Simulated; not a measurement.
# ZnBr2, PBE: a self-consistent calculation at fixed positions

Program: an electronic-structure code (development build), plane waves with its own PAW datasets. The cell is a known structure type with other elements put in, then strained and with its atoms displaced. It was generated, and needn't be a real material.

## Input

Lengths are in Å, energies in eV and positions fractional. Keys for the starting density, mixing and convergence are left out.

```yaml
crystal:
  lattice:
    - [3.723868, 0.000729, 0.007406]
    - [-1.861303, 3.144901, 0.069233]
    - [0.012235, 0.139131, 6.209881]
  atoms:
    - { symbol: Zn, position: [0.984535, 0.016891, 0.014672] }
    - { symbol: Br, position: [0.331693, 0.644803, 0.771476] }
    - { symbol: Br, position: [0.666882, 0.376128, 0.233238] }
kpoints:
  mp_grid: { grid: [6, 6, 3], shift: [0.5, 0.5, 0.5] }
magnetization:
  spin_polarized: false
scf:
  occupations: { method: fermi_dirac }
  lower_state_search: "off"
hamiltonian:
  pseudopotentials: { kind: paw }
  xc: pbe
basis:
  ecutwfc: 420
```

## Result

- Free energy: -8887.6169 eV per cell, -2962.5390 eV per atom (its zero depends on the PAW datasets)
- Energy extrapolated to zero smearing: -8887.6169 eV per cell
- Valence electrons: 26
- k-points at the start of the run: 54
- Spin: not polarised

Electrons near each atom are the smooth valence density's integral over a sphere (radii in Å: Zn 1.40, Br 1.40). The spheres may overlap, only waves up to 11 Å⁻¹ are summed, and the values aren't ionic charges.

| Atom | Electrons |
|---|---|
| Zn 1 | 11.30 |
| Br 2 | 6.15 |
| Br 3 | 6.19 |

Long-wave Fourier components of the smooth valence density, as its integral over the cell times exp(-iG·r), in electrons:

| h k l | d, Å | Re | Im |
|---|---|---|---|
| 0 0 1 | 6.205 | 12.1 | -0.97 |
| 1 0 0 | 3.204 | 5.46 | 0.83 |
| 1 -1 0 | 3.203 | 6.46 | 1.60 |
| 0 1 0 | 3.143 | 4.37 | -0.64 |
| 0 0 2 | 3.103 | 2.55 | -1.39 |
| 1 0 1 | 2.878 | 12.4 | -0.01 |
| 1 -1 -1 | 2.870 | 12.5 | 2.79 |
| 0 1 1 | 2.857 | 3.71 | -1.27 |
| 1 -1 1 | 2.824 | 3.09 | 0.63 |
| 1 0 -1 | 2.817 | 3.26 | 1.44 |
| 0 1 -1 | 2.754 | 11.2 | -0.27 |
| 0 1 2 | 2.260 | 7.96 | -2.14 |
| 1 0 2 | 2.259 | 8.91 | -0.67 |
| 1 -1 -2 | 2.251 | 7.98 | 2.84 |

This state isn't known to be the ground state.
